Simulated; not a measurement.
# Se4SnCdCu2, PBE: a self-consistent calculation at fixed positions

Program: an electronic-structure code (development build), plane waves with its own PAW datasets. The cell matches entry 1531985 of the Crystallography Open Database, at 1.047 times its volume per atom.

## Input

Lengths are in Å, energies in eV and positions fractional. Keys for the starting density, mixing and convergence are left out.

```yaml
crystal:
  lattice:
    - [0.0, 5.923453, 0.0]
    - [5.923453, 0.0, 0.0]
    - [2.961726, 2.961726, -5.789676]
  atoms:
    - { symbol: Se, position: [0.39975, 0.39975, 0.7247] }
    - { symbol: Se, position: [0.60025, 0.12445, 0.2753] }
    - { symbol: Se, position: [0.87555, 0.87555, 0.7247] }
    - { symbol: Se, position: [0.12445, 0.60025, 0.2753] }
    - { symbol: Sn, position: [0.5, 0.5, 0.0] }
    - { symbol: Cd, position: [0.0, 0.0, 0.0] }
    - { symbol: Cu, position: [0.75, 0.25, 0.5] }
    - { symbol: Cu, position: [0.25, 0.75, 0.5] }
kpoints:
  mp_grid: { grid: [4, 4, 3], shift: [0.5, 0.5, 0.0] }
magnetization:
  spin_polarized: false
scf:
  occupations: { method: fermi_dirac }
  lower_state_search: "off"
hamiltonian:
  pseudopotentials: { kind: paw }
  xc: pbe
basis:
  ecutwfc: 420
```

## Result

- Free energy: -49408.1977 eV per cell, -6176.0247 eV per atom (its zero depends on the PAW datasets)
- Energy extrapolated to zero smearing: -49408.1931 eV per cell
- Valence electrons: 136
- k-points at the start of the run: 16
- Spin: not polarised

Electrons near each atom are the smooth valence density's integral over a sphere (radii in Å: Se 1.40, Sn 1.40, Cd 1.40, Cu 1.40). The spheres may overlap, only waves up to 11 Å⁻¹ are summed, and the values aren't ionic charges.

| Atom | Electrons |
|---|---|
| Se 1 | 15.11 |
| Se 2 | 15.11 |
| Se 3 | 15.11 |
| Se 4 | 15.11 |
| Sn 5 | 12.34 |
| Cd 6 | 18.68 |
| Cu 7 | 18.55 |
| Cu 8 | 18.55 |

Long-wave Fourier components of the smooth valence density, as its integral over the cell times exp(-iG·r), in electrons:

| h k l | d, Å | Re | Im |
|---|---|---|---|
| 0 0 1 | 5.790 | -14.7 | 0.00 |
| 0 1 0 | 5.274 | 3.22 | 0.00 |
| 0 1 1 | 5.274 | 3.22 | 0.00 |
| 1 0 0 | 5.274 | 3.22 | 0.00 |
| 1 0 1 | 5.274 | 3.22 | 0.00 |
| 1 1 1 | 4.189 | -6.45 | 0.00 |
| 1 -1 0 | 4.189 | -6.46 | 0.00 |
| 1 1 0 | 3.394 | 54.0 | 46.0 |
| 1 -1 1 | 3.394 | 54.0 | 46.0 |
| 1 -1 -1 | 3.394 | 54.0 | -46.0 |
| 1 1 2 | 3.394 | 54.0 | -46.0 |
| 0 1 2 | 3.234 | 8.51 | 0.00 |
| 0 1 -1 | 3.234 | 8.51 | 0.00 |
| 1 0 2 | 3.234 | 8.51 | 0.00 |

This state isn't known to be the ground state.
